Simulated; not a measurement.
# Tl4Zn2Ga8, a composed functional: a self-consistent calculation at fixed positions

Program: an electronic-structure code (development build), plane waves with its own PAW datasets. The cell is a known structure type with other elements put in, then strained and with its atoms displaced. It was generated, and needn't be a real material.

## Input

Lengths are in Å, energies in eV and positions fractional. Keys for the starting density, mixing and convergence are left out.

```yaml
crystal:
  lattice:
    - [6.459257, 0.04019, -0.051696]
    - [0.041816, 6.568575, 0.067438]
    - [2.36093, 0.090042, 7.427755]
  atoms:
    - { symbol: Tl, position: [0.257326, 0.514848, 0.426632] }
    - { symbol: Tl, position: [0.745535, 0.035608, 0.566814] }
    - { symbol: Zn, position: [0.792996, 0.46741, 0.785391] }
    - { symbol: Zn, position: [0.223958, 0.99991, 0.201859] }
    - { symbol: Ga, position: [0.999768, 0.263852, 0.261893] }
    - { symbol: Ga, position: [0.996188, 0.754959, 0.746895] }
    - { symbol: Ga, position: [0.057304, 0.234686, 0.723614] }
    - { symbol: Ga, position: [0.935393, 0.751537, 0.290122] }
    - { symbol: Tl, position: [0.220591, 0.518714, 0.932123] }
    - { symbol: Tl, position: [0.772323, 0.009202, 0.070611] }
    - { symbol: Ga, position: [0.597242, 0.460245, 0.628697] }
    - { symbol: Ga, position: [0.416092, 0.957408, 0.392787] }
    - { symbol: Ga, position: [0.586412, 0.438947, 0.084237] }
    - { symbol: Ga, position: [0.40442, 0.961924, 0.898253] }
kpoints:
  mp_grid: { grid: [3, 3, 3], shift: [0.5, 0.0, 0.5] }
magnetization:
  spin_polarized: false
scf:
  occupations: { method: fermi_dirac }
  lower_state_search: "off"
hamiltonian:
  pseudopotentials: { kind: paw }
  xc: { exchange: { pbe: 0.32, b88: 0.68 }, correlation: pbe }
basis:
  ecutwfc: 420
```

## Result

- Free energy: -82853.8887 eV per cell, -5918.1349 eV per atom (its zero depends on the PAW datasets)
- Energy extrapolated to zero smearing: -82853.7754 eV per cell
- Valence electrons: 180
- k-points at the start of the run: 14
- Spin: not polarised

Electrons near each atom are the smooth valence density's integral over a sphere (radii in Å: Tl 1.40, Zn 1.40, Ga 1.40). The spheres may overlap, only waves up to 11 Å⁻¹ are summed, and the values aren't ionic charges.

| Atom | Electrons |
|---|---|
| Tl 1 | 11.29 |
| Tl 2 | 11.33 |
| Zn 3 | 12.05 |
| Zn 4 | 11.75 |
| Ga 5 | 12.00 |
| Ga 6 | 11.94 |
| Ga 7 | 11.96 |
| Ga 8 | 11.87 |
| Tl 9 | 11.33 |
| Tl 10 | 11.34 |
| Ga 11 | 12.18 |
| Ga 12 | 11.92 |
| Ga 13 | 11.83 |
| Ga 14 | 11.82 |

Long-wave Fourier components of the smooth valence density, as its integral over the cell times exp(-iG·r), in electrons:

| h k l | d, Å | Re | Im |
|---|---|---|---|
| 0 0 1 | 7.445 | 2.03 | 2.18 |
| 0 1 0 | 6.567 | 1.10 | -4.34 |
| 1 0 0 | 6.171 | 13.2 | 0.90 |
| 1 0 1 | 5.639 | -16.0 | -1.17 |
| 0 1 1 | 4.976 | 1.83 | -21.2 |
| 0 1 -1 | 4.876 | -2.75 | 19.3 |
| 1 1 0 | 4.511 | 3.59 | -3.93 |
| 1 -1 0 | 4.484 | -6.08 | -5.09 |
| 1 1 1 | 4.323 | 3.52 | -3.00 |
| 1 -1 1 | 4.235 | 3.58 | -11.2 |
| 1 0 -1 | 4.183 | 10.3 | -1.95 |
| 0 0 2 | 3.723 | -23.4 | 2.26 |
| 1 0 2 | 3.708 | -13.2 | 1.09 |
| 1 -1 -1 | 3.540 | -4.90 | -3.23 |

This state isn't known to be the ground state.
